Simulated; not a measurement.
# GeAs, r2SCANh: a self-consistent calculation at fixed positions

Program: an electronic-structure code (development build), plane waves with its own PAW datasets. The cell is a known structure type with other elements put in, then strained and with its atoms displaced. It was generated, and needn't be a real material.

## Input

Lengths are in Å, energies in eV and positions fractional. Keys for the starting density, mixing and convergence are left out.

```yaml
crystal:
  lattice:
    - [0.047374, 2.654638, 2.760147]
    - [2.801575, 0.017838, 2.789684]
    - [2.977379, 2.859979, -0.157966]
  atoms:
    - { symbol: Ge, position: [0.016811, 0.002761, 0.983975] }
    - { symbol: As, position: [0.260007, 0.24479, 0.249226] }
kpoints:
  mp_grid: { grid: [4, 4, 3], shift: [0, 0, 0] }
magnetization:
  spin_polarized: false
scf:
  occupations: { method: fermi_dirac, width: 0.0516 }
hamiltonian:
  pseudopotentials: { kind: paw }
  xc: r2scanh
basis:
  ecutwfc: 500
```

## Result

The hybrid ran on the mesh above. Its free energy and density were then corrected to a 6×6×5 mesh, by adding the change that an r2SCAN run showed between the two meshes.

- Free energy: -9166.0020 eV per cell, -4583.0010 eV per atom (its zero depends on the PAW datasets)
- Valence electrons: 29
- k-points at the start of the run: 26
- Spin: not polarised

Electrons near each atom are the smooth valence density's integral over a sphere (radii in Å: Ge 1.40, As 1.40). The spheres may overlap, only waves up to 11 Å⁻¹ are summed, and the values aren't ionic charges.

| Atom | Electrons |
|---|---|
| Ge 1 | 13.08 |
| As 2 | 14.25 |

Long-wave Fourier components of the smooth valence density, as the integral over the cell of the density times exp(-iG·r), in electrons:

| h k l | d, Å | Re | Im |
|---|---|---|---|
| 0 0 1 | 3.466 | 10.4 | -9.86 |
| 1 1 1 | 3.219 | 10.3 | 10.3 |
| 0 1 0 | 3.192 | 10.3 | -10.7 |
| 1 0 0 | 3.141 | 9.19 | -11.4 |
| 0 1 1 | 2.857 | -0.36 | 0.42 |
| 1 1 0 | 2.847 | -0.41 | -0.89 |
| 1 0 1 | 2.738 | -0.26 | 0.51 |
| 1 0 -1 | 2.059 | 14.7 | -2.04 |
| 1 1 2 | 2.058 | 14.8 | 0.45 |
| 0 1 -1 | 2.040 | 14.7 | -0.68 |
| 1 2 1 | 1.977 | 14.3 | -0.23 |
| 2 1 1 | 1.913 | 13.7 | -1.49 |
| 1 -1 0 | 1.905 | 13.7 | -1.26 |
| 0 1 2 | 1.786 | 6.26 | 7.53 |

This state isn't known to be the ground state.
